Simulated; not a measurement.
# NaBeH3, B3LYP: a self-consistent calculation at fixed positions

Program: an electronic-structure code (development build), plane waves with its own PAW datasets. The cell matches entry 4343940 of the Crystallography Open Database, at 1.042 times its volume per atom.

## Input

Lengths are in Å, energies in eV and positions fractional. Keys for the starting density, mixing and convergence are left out.

```yaml
crystal:
  lattice:
    - [3.31089, 0.0, 0.0]
    - [0.0, 3.31089, 0.0]
    - [0.0, 0.0, 3.31089]
  atoms:
    - { symbol: Na, position: [0.5, 0.5, 0.5] }
    - { symbol: Be, position: [0.0, 0.0, 0.0] }
    - { symbol: H, position: [0.0, 0.0, 0.5] }
    - { symbol: H, position: [0.5, 0.0, 0.0] }
    - { symbol: H, position: [0.0, 0.5, 0.0] }
kpoints:
  mp_grid: { grid: [4, 4, 4], shift: [0, 0, 0] }
magnetization:
  spin_polarized: false
scf:
  occupations: { method: fermi_dirac, width: 0.0819 }
hamiltonian:
  pseudopotentials: { kind: paw }
  xc: b3lyp
basis:
  ecutwfc: 420
```

## Result

The hybrid ran on the mesh above. Its free energy and density were then corrected to a 5×5×5 mesh, by adding the change that a BLYP run showed between the two meshes.

- Free energy: -1631.7826 eV per cell, -326.3565 eV per atom (its zero depends on the PAW datasets)
- Valence electrons: 14
- k-points at the start of the run: 10
- Spin: not polarised

Electrons near each atom are the smooth valence density's integral over a sphere (radii in Å: Na 1.40, Be 1.31, H 0.66). The spheres may overlap, only waves up to 11 Å⁻¹ are summed, and the values aren't ionic charges.

| Atom | Electrons |
|---|---|
| Na 1 | 8.42 |
| Be 2 | 2.11 |
| H 3 | 0.73 |
| H 4 | 0.73 |
| H 5 | 0.73 |

Long-wave Fourier components of the smooth valence density, as its integral over the cell times exp(-iG·r), in electrons:

| h k l | d, Å | Re | Im |
|---|---|---|---|
| 0 0 1 | 3.311 | -5.44 | 0.00 |
| 0 1 0 | 3.311 | -5.44 | 0.00 |
| 1 0 0 | 3.311 | -5.44 | 0.00 |
| 0 1 1 | 2.341 | 5.45 | 0.00 |
| 0 1 -1 | 2.341 | 5.45 | 0.00 |
| 1 0 1 | 2.341 | 5.45 | 0.00 |
| 1 0 -1 | 2.341 | 5.45 | 0.00 |
| 1 1 0 | 2.341 | 5.45 | 0.00 |
| 1 -1 0 | 2.341 | 5.45 | 0.00 |
| 1 1 1 | 1.911 | -6.58 | 0.00 |
| 1 1 -1 | 1.911 | -6.58 | 0.00 |
| 1 -1 1 | 1.911 | -6.58 | 0.00 |
| 1 -1 -1 | 1.911 | -6.58 | 0.00 |
| 0 0 2 | 1.655 | 5.57 | 0.00 |

This state isn't known to be the ground state.
